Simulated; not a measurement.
# Ge2Au2Y2, PBE: a self-consistent calculation at fixed positions

Program: an electronic-structure code (development build), plane waves with its own PAW datasets. The cell is a slab in vacuum. It was generated, and needn't be a real material.

## Input

Lengths are in Å, energies in eV and positions fractional. Keys for the starting density, mixing and convergence are left out.

```yaml
crystal:
  lattice:
    - [7.072043, 0.0, 0.0]
    - [0.143446, -4.409307, 0.0]
    - [0.0, 0.0, 15.543141]
  atoms:
    - { symbol: Ge, position: [0.837293, 0.546901, 0.124314] }
    - { symbol: Ge, position: [0.329671, 0.089127, 0.200336] }
    - { symbol: Au, position: [0.246284, 0.576484, 0.130182] }
    - { symbol: Au, position: [0.745962, 0.066708, 0.193662] }
    - { symbol: "Y", position: [0.036584, 0.072246, 0.032548] }
    - { symbol: "Y", position: [0.532125, 0.089243, 0.041594] }
kpoints:
  mp_grid: { grid: [3, 4, 1], shift: [0.5, 0.5, 0.0] }
magnetization:
  spin_polarized: false
scf:
  occupations: { method: fermi_dirac }
  lower_state_search: "off"
hamiltonian:
  pseudopotentials: { kind: paw }
  xc: pbe
basis:
  ecutwfc: 420
```

## Result

- Free energy: -42584.5579 eV per cell, -7097.4263 eV per atom (its zero depends on the PAW datasets)
- Energy extrapolated to zero smearing: -42584.4371 eV per cell
- Valence electrons: 88
- k-points at the start of the run: 6
- Spin: not polarised

Electrons near each atom are the smooth valence density's integral over a sphere (radii in Å: Ge 1.40, Au 1.40, Y 1.40). The spheres may overlap, only waves up to 11 Å⁻¹ are summed, and the values aren't ionic charges.

| Atom | Electrons |
|---|---|
| Ge 1 | 12.96 |
| Ge 2 | 12.84 |
| Au 3 | 17.92 |
| Au 4 | 17.86 |
| Y 5 | 8.82 |
| Y 6 | 8.81 |

Long-wave Fourier components of the smooth valence density, as its integral over the cell times exp(-iG·r), in electrons:

| h k l | d, Å | Re | Im |
|---|---|---|---|
| 0 0 1 | 15.543 | 53.7 | -58.8 |
| 0 0 2 | 7.772 | -8.06 | -58.4 |
| 1 0 0 | 7.068 | 0.42 | -0.61 |
| 1 0 1 | 6.434 | 3.61 | 0.04 |
| 1 0 -1 | 6.434 | 2.44 | -3.46 |
| 1 0 2 | 5.229 | 4.14 | -4.93 |
| 1 0 -2 | 5.229 | 6.84 | -0.45 |
| 0 0 3 | 5.181 | -32.2 | -14.7 |
| 0 1 0 | 4.409 | 11.6 | -8.93 |
| 0 1 1 | 4.242 | -2.79 | -11.1 |
| 0 1 -1 | 4.242 | 8.62 | 3.87 |
| 1 0 3 | 4.179 | -2.44 | -7.54 |
| 1 0 -3 | 4.179 | 4.73 | 6.42 |
| 0 0 4 | 3.886 | -11.6 | 14.8 |

This state isn't known to be the ground state.
